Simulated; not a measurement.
# BiP2O8, r2SCAN: a self-consistent calculation at fixed positions

Program: an electronic-structure code (development build), plane waves with its own PAW datasets. The cell is a crystal's, with a point defect. It was generated, and needn't be a real material.

## Input

Lengths are in Å, energies in eV and positions fractional. Keys for the starting density, mixing and convergence are left out.

```yaml
crystal:
  lattice:
    - [4.914078, -0.077543, 0.000588]
    - [-0.112184, 6.926825, -0.033114]
    - [-0.519895, -0.013745, 4.774053]
  atoms:
    - { symbol: Bi, position: [0.133428, 0.998608, 0.158411] }
    - { symbol: P, position: [0.309773, 0.510457, 0.335764] }
    - { symbol: P, position: [0.694672, 6.9e-05, 0.676866] }
    - { symbol: O, position: [0.225583, 0.326547, 0.115949] }
    - { symbol: O, position: [0.785992, 0.82278, 0.883616] }
    - { symbol: O, position: [0.112641, 0.66771, 0.257972] }
    - { symbol: O, position: [0.877664, 0.171972, 0.745348] }
    - { symbol: O, position: [0.613589, 0.571369, 0.276146] }
    - { symbol: O, position: [0.396445, 0.055319, 0.724489] }
    - { symbol: O, position: [0.30911, 0.438283, 0.643583] }
    - { symbol: O, position: [0.689868, 0.93463, 0.355583] }
kpoints:
  mp_grid: { grid: [4, 3, 4], shift: [0.5, 0.5, 0.5] }
magnetization:
  spin_polarized: false
scf:
  occupations: { method: fermi_dirac, width: 0.0451 }
  lower_state_search: "off"
hamiltonian:
  pseudopotentials: { kind: paw }
  xc: r2scan
total_charge: 1
basis:
  ecutwfc: 500
```

## Result

- Free energy: -18472.8415 eV per cell, -1679.3492 eV per atom (its zero depends on the PAW datasets)
- Energy extrapolated to zero smearing: -18472.7877 eV per cell
- Valence electrons: 72
- k-points at the start of the run: 24
- Spin: not polarised

Electrons near each atom are the smooth valence density's integral over a sphere (radii in Å: Bi 1.40, P 1.39, O 0.95). The spheres may overlap, only waves up to 11 Å⁻¹ are summed, and the values aren't ionic charges.

| Atom | Electrons |
|---|---|
| Bi 1 | 12.32 |
| P 2 | 8.83 |
| P 3 | 9.16 |
| O 4 | 5.59 |
| O 5 | 5.65 |
| O 6 | 5.80 |
| O 7 | 5.81 |
| O 8 | 5.52 |
| O 9 | 5.72 |
| O 10 | 5.57 |
| O 11 | 5.70 |

Long-wave Fourier components of the smooth valence density, as its integral over the cell times exp(-iG·r), in electrons:

| h k l | d, Å | Re | Im |
|---|---|---|---|
| 0 1 0 | 6.924 | 12.5 | 0.98 |
| 1 0 0 | 4.883 | 3.03 | -7.55 |
| 0 0 1 | 4.774 | 2.38 | -8.80 |
| 1 -1 0 | 4.054 | 15.1 | 7.67 |
| 0 1 -1 | 3.948 | -4.69 | -5.98 |
| 1 1 0 | 3.930 | -2.73 | 7.91 |
| 0 1 1 | 3.913 | 15.4 | 5.47 |
| 1 0 -1 | 3.615 | 17.5 | 1.68 |
| 0 2 0 | 3.462 | 15.2 | -0.52 |
| 1 0 1 | 3.243 | -0.10 | -7.99 |
| 1 -1 -1 | 3.227 | 13.5 | 0.14 |
| 1 1 -1 | 3.182 | 3.28 | -0.29 |
| 1 -1 1 | 2.969 | 0.53 | -11.6 |
| 1 1 1 | 2.905 | -4.30 | -9.84 |

This state isn't known to be the ground state.
